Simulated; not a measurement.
# Cs2Cl6Nb2, a composed functional: a self-consistent calculation at fixed positions

Program: an electronic-structure code (development build), plane waves with its own PAW datasets. The cell is a known structure type with other elements put in, then strained and with its atoms displaced. It was generated, and needn't be a real material.

## Input

Lengths are in Å, energies in eV and positions fractional. Keys for the starting density, mixing and convergence are left out.

```yaml
crystal:
  lattice:
    - [7.237847, 0.00371, -0.067468]
    - [-3.615711, 6.334613, 0.01078]
    - [-0.057268, -0.022498, 6.042791]
  atoms:
    - { symbol: Cs, position: [0.331821, 0.665277, 0.759569] }
    - { symbol: Cs, position: [0.660635, 0.327081, 0.232686] }
    - { symbol: Cl, position: [0.162215, 0.298255, 0.231225] }
    - { symbol: Cl, position: [0.825278, 0.19978, 0.74162] }
    - { symbol: Cl, position: [0.654989, 0.831502, 0.25882] }
    - { symbol: Cl, position: [0.841909, 0.671584, 0.745032] }
    - { symbol: Cl, position: [0.155787, 0.859484, 0.270308] }
    - { symbol: Cl, position: [0.325976, 0.186334, 0.725551] }
    - { symbol: Nb, position: [0.988217, 0.970753, 0.992387] }
    - { symbol: Nb, position: [0.990055, 0.016077, 0.495117] }
kpoints:
  mp_grid: { grid: [3, 3, 3], shift: [0.5, 0.5, 0.0] }
magnetization:
  spin_polarized: false
scf:
  occupations: { method: methfessel_paxton, width: 0.0624 }
  lower_state_search: "off"
hamiltonian:
  pseudopotentials: { kind: paw }
  xc: { exchange: r2scan, correlation: pbe }
basis:
  ecutwfc: 500
```

## Result

- Free energy: -27013.6933 eV per cell, -2701.3693 eV per atom (its zero depends on the PAW datasets)
- Energy extrapolated to zero smearing: -27013.6938 eV per cell
- Valence electrons: 86
- k-points at the start of the run: 14
- Spin: not polarised

Electrons near each atom are the smooth valence density's integral over a sphere (radii in Å: Cs 1.40, Cl 1.28, Nb 1.40). The spheres may overlap, only waves up to 11 Å⁻¹ are summed, and the values aren't ionic charges.

| Atom | Electrons |
|---|---|
| Cs 1 | 6.69 |
| Cs 2 | 6.69 |
| Cl 3 | 6.37 |
| Cl 4 | 6.26 |
| Cl 5 | 6.31 |
| Cl 6 | 6.35 |
| Cl 7 | 6.39 |
| Cl 8 | 6.31 |
| Nb 9 | 11.32 |
| Nb 10 | 11.35 |

Long-wave Fourier components of the smooth valence density, as its integral over the cell times exp(-iG·r), in electrons:

| h k l | d, Å | Re | Im |
|---|---|---|---|
| 0 1 0 | 6.336 | 21.5 | -1.15 |
| 1 0 0 | 6.287 | 21.3 | 1.29 |
| 1 -1 0 | 6.282 | 22.3 | -0.90 |
| 0 0 1 | 6.042 | -0.70 | 0.31 |
| 1 0 -1 | 4.400 | -0.30 | -0.15 |
| 0 1 -1 | 4.389 | -1.11 | 5.05 |
| 1 -1 -1 | 4.383 | 0.16 | 0.60 |
| 0 1 1 | 4.357 | -2.00 | -1.22 |
| 1 -1 1 | 4.327 | -0.70 | -3.29 |
| 1 0 1 | 4.314 | -0.09 | 0.98 |
| 1 1 0 | 3.650 | 15.5 | 0.30 |
| 1 -2 0 | 3.647 | 16.0 | -0.94 |
| 2 -1 0 | 3.618 | 15.8 | -3.58 |
| 0 2 0 | 3.168 | -3.31 | 1.96 |

This state isn't known to be the ground state.
